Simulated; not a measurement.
# B6Th, PBE: a self-consistent calculation at fixed positions

Program: an electronic-structure code (development build), plane waves with its own PAW datasets. The cell is strained, with displaced atoms. It was generated, and needn't be a real material.

## Input

Lengths are in Å, energies in eV and positions fractional. Keys for the starting density, mixing and convergence are left out.

```yaml
crystal:
  lattice:
    - [4.092835, 0.062155, -0.039019]
    - [0.062155, 4.059127, 0.057097]
    - [-0.039019, 0.057097, 4.091803]
  atoms:
    - { symbol: B, position: [0.234544, 0.505366, 0.497459] }
    - { symbol: B, position: [0.500838, 0.187344, 0.498299] }
    - { symbol: B, position: [0.820429, 0.480728, 0.452579] }
    - { symbol: B, position: [0.516461, 0.808424, 0.496698] }
    - { symbol: B, position: [0.506819, 0.4994, 0.208872] }
    - { symbol: B, position: [0.468157, 0.476116, 0.824961] }
    - { symbol: Th, position: [0.959733, 0.004661, 0.952987] }
kpoints:
  mp_grid: { grid: [5, 5, 5], shift: [0.0, 0.5, 0.0] }
magnetization:
  spin_polarized: false
scf:
  occupations: { method: fermi_dirac, width: 0.0142 }
  lower_state_search: "off"
hamiltonian:
  pseudopotentials: { kind: paw }
  xc: pbe
basis:
  ecutwfc: 420
```

## Result

- Free energy: -14171.3088 eV per cell, -2024.4727 eV per atom (its zero depends on the PAW datasets)
- Energy extrapolated to zero smearing: -14171.3083 eV per cell
- Valence electrons: 30
- k-points at the start of the run: 63
- Spin: not polarised

Electrons near each atom are the smooth valence density's integral over a sphere (radii in Å: B 1.15, Th 1.40). The spheres may overlap, only waves up to 11 Å⁻¹ are summed, and the values aren't ionic charges.

| Atom | Electrons |
|---|---|
| B 1 | 3.90 |
| B 2 | 3.84 |
| B 3 | 3.50 |
| B 4 | 3.70 |
| B 5 | 3.99 |
| B 6 | 3.56 |
| Th 7 | 8.60 |

Long-wave Fourier components of the smooth valence density, as its integral over the cell times exp(-iG·r), in electrons:

| h k l | d, Å | Re | Im |
|---|---|---|---|
| 1 0 0 | 4.091 | -0.91 | 1.32 |
| 0 0 1 | 4.090 | -0.56 | 1.00 |
| 0 1 0 | 4.056 | -0.31 | -0.66 |
| 1 1 0 | 2.926 | 4.50 | 1.43 |
| 0 1 1 | 2.922 | 4.27 | 1.56 |
| 1 0 -1 | 2.921 | 4.05 | -0.23 |
| 1 0 1 | 2.864 | 4.60 | 1.82 |
| 0 1 -1 | 2.840 | 3.63 | -1.65 |
| 1 -1 0 | 2.837 | 4.06 | 1.27 |
| 1 1 1 | 2.387 | 3.10 | 0.96 |
| 1 1 -1 | 2.373 | 4.55 | -0.12 |
| 1 -1 -1 | 2.369 | 4.34 | -0.30 |
| 1 -1 1 | 2.295 | 3.01 | 0.81 |
| 2 0 0 | 2.045 | 2.41 | 0.99 |

This state isn't known to be the ground state.
